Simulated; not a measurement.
# Ni4Sb4Se4, PBE: a self-consistent calculation at fixed positions

Program: an electronic-structure code (development build), plane waves with its own PAW datasets. The cell is strained, with displaced atoms. It was generated, and needn't be a real material.

## Input

Lengths are in Å, energies in eV and positions fractional. Keys for the starting density, mixing and convergence are left out.

```yaml
crystal:
  lattice:
    - [6.144005, 0.075363, 0.00229]
    - [0.075363, 6.103613, -0.035312]
    - [0.00229, -0.035312, 6.12312]
  atoms:
    - { symbol: Ni, position: [0.02328, 0.970143, 0.935806] }
    - { symbol: Ni, position: [0.473241, 0.998835, 0.517873] }
    - { symbol: Ni, position: [0.476519, 0.497623, 0.00263] }
    - { symbol: Ni, position: [0.037636, 0.462575, 0.53542] }
    - { symbol: Sb, position: [0.633587, 0.564489, 0.606272] }
    - { symbol: Sb, position: [0.847299, 0.388223, 0.101453] }
    - { symbol: Sb, position: [0.131391, 0.880917, 0.36604] }
    - { symbol: Sb, position: [0.375926, 0.09959, 0.819593] }
    - { symbol: Se, position: [0.384701, 0.353143, 0.352443] }
    - { symbol: Se, position: [0.089102, 0.648422, 0.877858] }
    - { symbol: Se, position: [0.870824, 0.104196, 0.646593] }
    - { symbol: Se, position: [0.583011, 0.85941, 0.103479] }
kpoints:
  mp_grid: { grid: [3, 3, 3], shift: [0.0, 0.5, 0.5] }
magnetization:
  spin_polarized: false
scf:
  occupations: { method: fermi_dirac }
  lower_state_search: "off"
hamiltonian:
  pseudopotentials: { kind: paw }
  xc: pbe
basis:
  ecutwfc: 420
```

## Result

- Free energy: -71172.6096 eV per cell, -5931.0508 eV per atom (its zero depends on the PAW datasets)
- Energy extrapolated to zero smearing: -71172.5169 eV per cell
- Valence electrons: 196
- k-points at the start of the run: 14
- Spin: not polarised

Electrons near each atom are the smooth valence density's integral over a sphere (radii in Å: Ni 1.38, Sb 1.40, Se 1.40). The spheres may overlap, only waves up to 11 Å⁻¹ are summed, and the values aren't ionic charges.

| Atom | Electrons |
|---|---|
| Ni 1 | 18.32 |
| Ni 2 | 18.27 |
| Ni 3 | 17.80 |
| Ni 4 | 17.64 |
| Sb 5 | 13.10 |
| Sb 6 | 13.08 |
| Sb 7 | 13.06 |
| Sb 8 | 13.57 |
| Se 9 | 15.17 |
| Se 10 | 15.47 |
| Se 11 | 15.22 |
| Se 12 | 15.04 |

Long-wave Fourier components of the smooth valence density, as its integral over the cell times exp(-iG·r), in electrons:

| h k l | d, Å | Re | Im |
|---|---|---|---|
| 1 0 0 | 6.143 | -3.03 | -9.58 |
| 0 0 1 | 6.123 | 0.77 | 15.4 |
| 0 1 0 | 6.102 | 1.69 | -0.45 |
| 1 1 0 | 4.383 | 3.37 | -0.66 |
| 0 1 -1 | 4.347 | -4.22 | 5.59 |
| 1 0 1 | 4.338 | -1.17 | 20.3 |
| 1 0 -1 | 4.334 | 3.63 | -11.5 |
| 0 1 1 | 4.297 | -2.06 | 24.8 |
| 1 -1 0 | 4.277 | -1.81 | -9.81 |
| 1 1 -1 | 3.577 | 29.7 | -0.27 |
| 1 1 1 | 3.551 | 25.8 | 3.63 |
| 1 -1 1 | 3.521 | 23.5 | -6.71 |
| 1 -1 -1 | 3.492 | 19.3 | 1.92 |
| 2 0 0 | 3.071 | 58.1 | 0.41 |

This state isn't known to be the ground state.
